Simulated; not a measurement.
# Ca2Na2C3O9, PBE: a self-consistent calculation at fixed positions

Program: an electronic-structure code (development build), plane waves with its own PAW datasets. The cell is strained, with displaced atoms. It was generated, and needn't be a real material.

## Input

Lengths are in Å, energies in eV and positions fractional. Keys for the starting density, mixing and convergence are left out.

```yaml
crystal:
  lattice:
    - [-4.736612, -0.049607, 0.019599]
    - [-0.069392, -5.560083, 3.603621]
    - [0.041232, 5.45266, 3.436895]
  atoms:
    - { symbol: Ca, position: [0.484004, 0.747223, 0.183414] }
    - { symbol: Ca, position: [0.513333, 0.205566, 0.782307] }
    - { symbol: Na, position: [0.968256, 0.919218, 0.940801] }
    - { symbol: Na, position: [0.511492, 0.618838, 0.616926] }
    - { symbol: C, position: [0.995952, 0.875485, 0.462562] }
    - { symbol: C, position: [0.008454, 0.485607, 0.900946] }
    - { symbol: O, position: [0.006022, 0.887235, 0.295432] }
    - { symbol: O, position: [0.988094, 0.298464, 0.899925] }
    - { symbol: O, position: [0.745295, 0.867787, 0.561339] }
    - { symbol: O, position: [0.213337, 0.552857, 0.870114] }
    - { symbol: O, position: [0.238213, 0.875411, 0.583157] }
    - { symbol: O, position: [0.78845, 0.561553, 0.861696] }
    - { symbol: C, position: [0.49498, 0.227445, 0.219043] }
    - { symbol: O, position: [0.518168, 0.039356, 0.0309] }
    - { symbol: O, position: [0.507015, 0.220393, 0.427414] }
    - { symbol: O, position: [0.538093, 0.414969, 0.210514] }
kpoints:
  mp_grid: { grid: [4, 3, 3], shift: [0.0, 0.0, 0.0] }
magnetization:
  spin_polarized: false
scf:
  occupations: { method: fermi_dirac }
  lower_state_search: "off"
hamiltonian:
  pseudopotentials: { kind: paw }
  xc: pbe
basis:
  ecutwfc: 420
```

## Result

- Free energy: -12473.0943 eV per cell, -779.5684 eV per atom (its zero depends on the PAW datasets)
- Energy extrapolated to zero smearing: -12473.0943 eV per cell
- Valence electrons: 104
- k-points at the start of the run: 19
- Spin: not polarised

Electrons near each atom are the smooth valence density's integral over a sphere (radii in Å: Ca 1.40, Na 1.40, C 1.06, O 0.95). The spheres may overlap, only waves up to 11 Å⁻¹ are summed, and the values aren't ionic charges.

| Atom | Electrons |
|---|---|
| Ca 1 | 8.57 |
| Ca 2 | 8.62 |
| Na 3 | 8.40 |
| Na 4 | 8.63 |
| C 5 | 6.25 |
| C 6 | 7.26 |
| O 7 | 6.27 |
| O 8 | 6.06 |
| O 9 | 5.91 |
| O 10 | 6.29 |
| O 11 | 5.88 |
| O 12 | 6.15 |
| C 13 | 5.55 |
| O 14 | 5.93 |
| O 15 | 5.85 |
| O 16 | 5.97 |

Long-wave Fourier components of the smooth valence density, as the integral over the cell of the density times exp(-iG·r), in electrons:

| h k l | d, Å | Re | Im |
|---|---|---|---|
| 0 1 0 | 6.013 | 4.31 | 9.13 |
| 0 0 1 | 5.850 | 8.74 | 9.26 |
| 0 1 -1 | 5.504 | -8.82 | -0.69 |
| 1 0 0 | 4.736 | -14.8 | 4.18 |
| 1 1 0 | 3.753 | 8.47 | 10.8 |
| 1 -1 0 | 3.689 | 6.41 | -9.89 |
| 1 0 -1 | 3.689 | 10.2 | -7.36 |
| 1 0 1 | 3.673 | 8.99 | 9.62 |
| 1 1 -1 | 3.626 | -10.3 | 6.30 |
| 1 -1 1 | 3.554 | -12.8 | -0.46 |
| 0 1 1 | 3.519 | -4.39 | -14.6 |
| 0 2 -1 | 3.295 | -0.26 | -10.1 |
| 0 1 -2 | 3.214 | -1.97 | 9.50 |
| 0 2 0 | 3.006 | -0.99 | 8.03 |

This state isn't known to be the ground state.
